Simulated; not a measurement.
# F6MgPd, PBE: a self-consistent calculation at fixed positions

Program: an electronic-structure code (development build), plane waves with its own PAW datasets. The cell matches entry 1537398 of the Crystallography Open Database, at 1.032 times its volume per atom.

## Input

Lengths are in Å, energies in eV and positions fractional. Keys for the starting density, mixing and convergence are left out.

```yaml
crystal:
  lattice:
    - [2.516205, 4.358189, 0.0]
    - [-2.516205, 4.358189, 0.0]
    - [0.0, -2.905459, 4.540619]
  atoms:
    - { symbol: F, position: [0.244, 0.624, 0.775] }
    - { symbol: F, position: [0.907, 0.244, 0.775] }
    - { symbol: F, position: [0.624, 0.907, 0.775] }
    - { symbol: F, position: [0.756, 0.376, 0.225] }
    - { symbol: F, position: [0.093, 0.756, 0.225] }
    - { symbol: F, position: [0.376, 0.093, 0.225] }
    - { symbol: Mg, position: [0.5, 0.5, 0.5] }
    - { symbol: Pd, position: [0.0, 0.0, 0.0] }
kpoints:
  mp_grid: { grid: [4, 4, 4], shift: [0.0, 0.0, 0.0] }
magnetization:
  spin_polarized: false
scf:
  occupations: { method: fermi_dirac }
  lower_state_search: "off"
hamiltonian:
  pseudopotentials: { kind: paw }
  xc: pbe
basis:
  ecutwfc: 420
```

## Result

- Free energy: -13746.7247 eV per cell, -1718.3406 eV per atom (its zero depends on the PAW datasets)
- Energy extrapolated to zero smearing: -13746.7247 eV per cell
- Valence electrons: 70
- k-points at the start of the run: 14
- Spin: not polarised

Electrons near each atom are the smooth valence density's integral over a sphere (radii in Å: F 0.96, Mg 1.40, Pd 1.40). The spheres may overlap, only waves up to 11 Å⁻¹ are summed, and the values aren't ionic charges.

| Atom | Electrons |
|---|---|
| F 1 | 6.74 |
| F 2 | 6.74 |
| F 3 | 6.74 |
| F 4 | 6.74 |
| F 5 | 6.74 |
| F 6 | 6.74 |
| Mg 7 | 9.22 |
| Pd 8 | 18.60 |

Long-wave Fourier components of the smooth valence density, as its integral over the cell times exp(-iG·r), in electrons:

| h k l | d, Å | Re | Im |
|---|---|---|---|
| 0 0 1 | 4.541 | 12.1 | 0.00 |
| 1 1 -1 | 4.151 | 7.79 | 0.00 |
| 0 1 0 | 4.151 | 7.79 | 0.00 |
| 1 0 0 | 4.151 | 7.79 | 0.00 |
| 0 1 -1 | 3.671 | 23.6 | 0.00 |
| 1 0 -1 | 3.671 | 23.6 | 0.00 |
| 1 1 0 | 3.671 | 23.6 | 0.00 |
| 1 1 -2 | 2.683 | 14.6 | 0.00 |
| 0 1 1 | 2.683 | 14.6 | 0.00 |
| 1 0 1 | 2.683 | 14.6 | 0.00 |
| 1 2 -1 | 2.516 | 2.08 | 0.00 |
| 1 -1 0 | 2.516 | 2.08 | 0.00 |
| 2 1 -1 | 2.516 | 2.08 | 0.00 |
| 0 1 -2 | 2.310 | 1.90 | 0.00 |

This state isn't known to be the ground state.
